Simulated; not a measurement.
# Sn4Pr2Ni4, PBE: a self-consistent calculation at fixed positions

Program: an electronic-structure code (development build), plane waves with its own PAW datasets. The cell is strained, with displaced atoms. It was generated, and needn't be a real material.

## Input

Lengths are in Å, energies in eV and positions fractional. Keys for the starting density, mixing and convergence are left out.

```yaml
crystal:
  lattice:
    - [-2.066019, 2.146815, 5.214073]
    - [4.382283, 0.004872, 0.107281]
    - [2.075763, 6.326643, -5.160057]
  atoms:
    - { symbol: Sn, position: [0.088706, 0.39012, 0.333946], spin: 0.0 }
    - { symbol: Sn, position: [0.565693, 0.357402, 0.815797], spin: 0.0 }
    - { symbol: Sn, position: [0.451306, 0.596786, 0.175007], spin: 0.0 }
    - { symbol: Sn, position: [0.940033, 0.588883, 0.691184], spin: 0.0 }
    - { symbol: Pr, position: [0.980234, 0.982003, 0.018485], spin: 2.0 }
    - { symbol: Pr, position: [0.501692, 0.001179, 0.488115], spin: -2.0 }
    - { symbol: Ni, position: [0.107216, 0.261883, 0.628769], spin: 2.0 }
    - { symbol: Ni, position: [0.61511, 0.220005, 0.144148], spin: -2.0 }
    - { symbol: Ni, position: [0.3485, 0.734826, 0.869093], spin: 2.0 }
    - { symbol: Ni, position: [0.876531, 0.774028, 0.387027], spin: -2.0 }
kpoints:
  mp_grid: { grid: [4, 5, 3], shift: [0.5, 0.0, 0.5] }
magnetization:
  spin_polarized: true
scf:
  occupations: { method: fermi_dirac }
hamiltonian:
  pseudopotentials: { kind: paw }
  xc: pbe
basis:
  ecutwfc: 420
```

## Result

- Free energy: -61327.9889 eV per cell, -6132.7989 eV per atom (its zero depends on the PAW datasets)
- Energy extrapolated to zero smearing: -61327.7212 eV per cell
- Valence electrons: 154
- k-points at the start of the run: 30
- Spin: collinear
- Total spin moment of the cell: about 0.1 μB

Electrons near each atom are the smooth valence density's integral over a sphere (radii in Å: Sn 1.40, Pr 1.40, Ni 1.38). The spheres may overlap, only waves up to 11 Å⁻¹ are summed, and the values aren't ionic charges. The spin moments are the program's own, from other spheres that don't overlap.

| Atom | Electrons | Spin moment, μB |
|---|---|---|
| Sn 1 | 12.59 | 0.00 |
| Sn 2 | 12.55 | 0.00 |
| Sn 3 | 12.68 | 0.00 |
| Sn 4 | 12.74 | 0.00 |
| Pr 5 | 10.40 | 2.13 |
| Pr 6 | 10.44 | -2.08 |
| Ni 7 | 17.87 | 0.00 |
| Ni 8 | 17.79 | 0.00 |
| Ni 9 | 17.78 | -0.01 |
| Ni 10 | 17.70 | 0.02 |

Long-wave Fourier components of the smooth valence density, as its integral over the cell times exp(-iG·r), in electrons:

| h k l | d, Å | Re | Im |
|---|---|---|---|
| 0 0 1 | 7.824 | -2.76 | -0.66 |
| 1 0 0 | 5.429 | 1.58 | -0.66 |
| 1 0 -1 | 5.249 | -47.4 | -6.75 |
| 0 1 0 | 4.112 | -12.8 | -2.35 |
| 1 -1 -1 | 3.974 | -9.35 | 4.06 |
| 1 0 1 | 3.945 | -13.2 | 3.87 |
| 0 0 2 | 3.912 | -13.0 | 0.86 |
| 0 1 1 | 3.861 | 0.23 | -4.91 |
| 1 -1 0 | 3.797 | -3.18 | 3.84 |
| 1 0 -2 | 3.745 | 1.00 | 0.15 |
| 0 1 -1 | 3.453 | 0.68 | 7.96 |
| 1 -1 -2 | 3.335 | 2.98 | 3.04 |
| 0 1 2 | 3.047 | -10.9 | 6.15 |
| 1 -1 1 | 3.042 | -10.7 | -8.11 |

This state isn't known to be the ground state. An open f shell has many self-consistent states, and a run often ends in a higher one.
